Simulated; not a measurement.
# InCs2Cl5Na, a composed functional: a self-consistent calculation at fixed positions

Program: an electronic-structure code (development build), plane waves with its own PAW datasets. The cell is a crystal's, with a point defect. It was generated, and needn't be a real material.

## Input

Lengths are in Å, energies in eV and positions fractional. Keys for the starting density, mixing and convergence are left out.

```yaml
crystal:
  lattice:
    - [-0.308241, 4.98144, 5.063981]
    - [4.953728, -0.321287, 5.077028]
    - [4.996774, 5.037534, -0.364334]
  atoms:
    - { symbol: In, position: [0.511266, 0.483931, 0.499917] }
    - { symbol: Cs, position: [0.227224, 0.247655, 0.262012] }
    - { symbol: Cs, position: [0.756304, 0.746924, 0.757946] }
    - { symbol: Cl, position: [0.732272, 0.281603, 0.255684] }
    - { symbol: Cl, position: [0.255173, 0.763559, 0.255854] }
    - { symbol: Cl, position: [0.244262, 0.771409, 0.740316] }
    - { symbol: Cl, position: [0.75621, 0.248829, 0.745797] }
    - { symbol: Cl, position: [0.272276, 0.283175, 0.726414] }
    - { symbol: Na, position: [0.017213, 0.993583, 0.011393] }
kpoints:
  mp_grid: { grid: [3, 3, 3], shift: [0.5, 0.5, 0.5] }
magnetization:
  spin_polarized: false
scf:
  occupations: { method: fermi_dirac }
  lower_state_search: "off"
hamiltonian:
  pseudopotentials: { kind: paw }
  xc:
    exchange: { pbe: { weight: 1.0, kappa: 0.759, mu: 0.2645 } }
    correlation: lda
basis:
  ecutwfc: 420
```

## Result

- Free energy: -24287.0388 eV per cell, -2698.5599 eV per atom (its zero depends on the PAW datasets)
- Energy extrapolated to zero smearing: -24286.9933 eV per cell
- Valence electrons: 75
- k-points at the start of the run: 14
- Spin: not polarised

Electrons near each atom are the smooth valence density's integral over a sphere (radii in Å: In 1.40, Cs 1.40, Cl 1.28, Na 1.40). The spheres may overlap, only waves up to 11 Å⁻¹ are summed, and the values aren't ionic charges.

| Atom | Electrons |
|---|---|
| In 1 | 11.61 |
| Cs 2 | 6.70 |
| Cs 3 | 6.69 |
| Cl 4 | 6.35 |
| Cl 5 | 6.29 |
| Cl 6 | 6.27 |
| Cl 7 | 6.29 |
| Cl 8 | 6.34 |
| Na 9 | 8.37 |

Long-wave Fourier components of the smooth valence density, as its integral over the cell times exp(-iG·r), in electrons:

| h k l | d, Å | Re | Im |
|---|---|---|---|
| 0 0 1 | 6.150 | -5.00 | 5.54 |
| 0 1 0 | 6.088 | -3.96 | -6.57 |
| 1 0 0 | 6.072 | -2.99 | -6.16 |
| 1 1 1 | 5.603 | -6.30 | -6.98 |
| 1 1 0 | 5.232 | 23.8 | -1.12 |
| 1 0 1 | 5.154 | 11.7 | -0.52 |
| 0 1 1 | 5.115 | 12.0 | 2.23 |
| 0 1 -1 | 3.818 | 20.3 | 2.61 |
| 1 0 -1 | 3.794 | 20.3 | 0.46 |
| 1 -1 0 | 3.735 | 10.8 | -4.20 |
| 2 1 1 | 3.542 | 19.2 | 0.67 |
| 1 2 1 | 3.535 | 19.6 | 3.35 |
| 1 1 2 | 3.534 | 10.4 | -0.57 |
| 1 1 -1 | 3.260 | 1.20 | 3.57 |

This state isn't known to be the ground state.
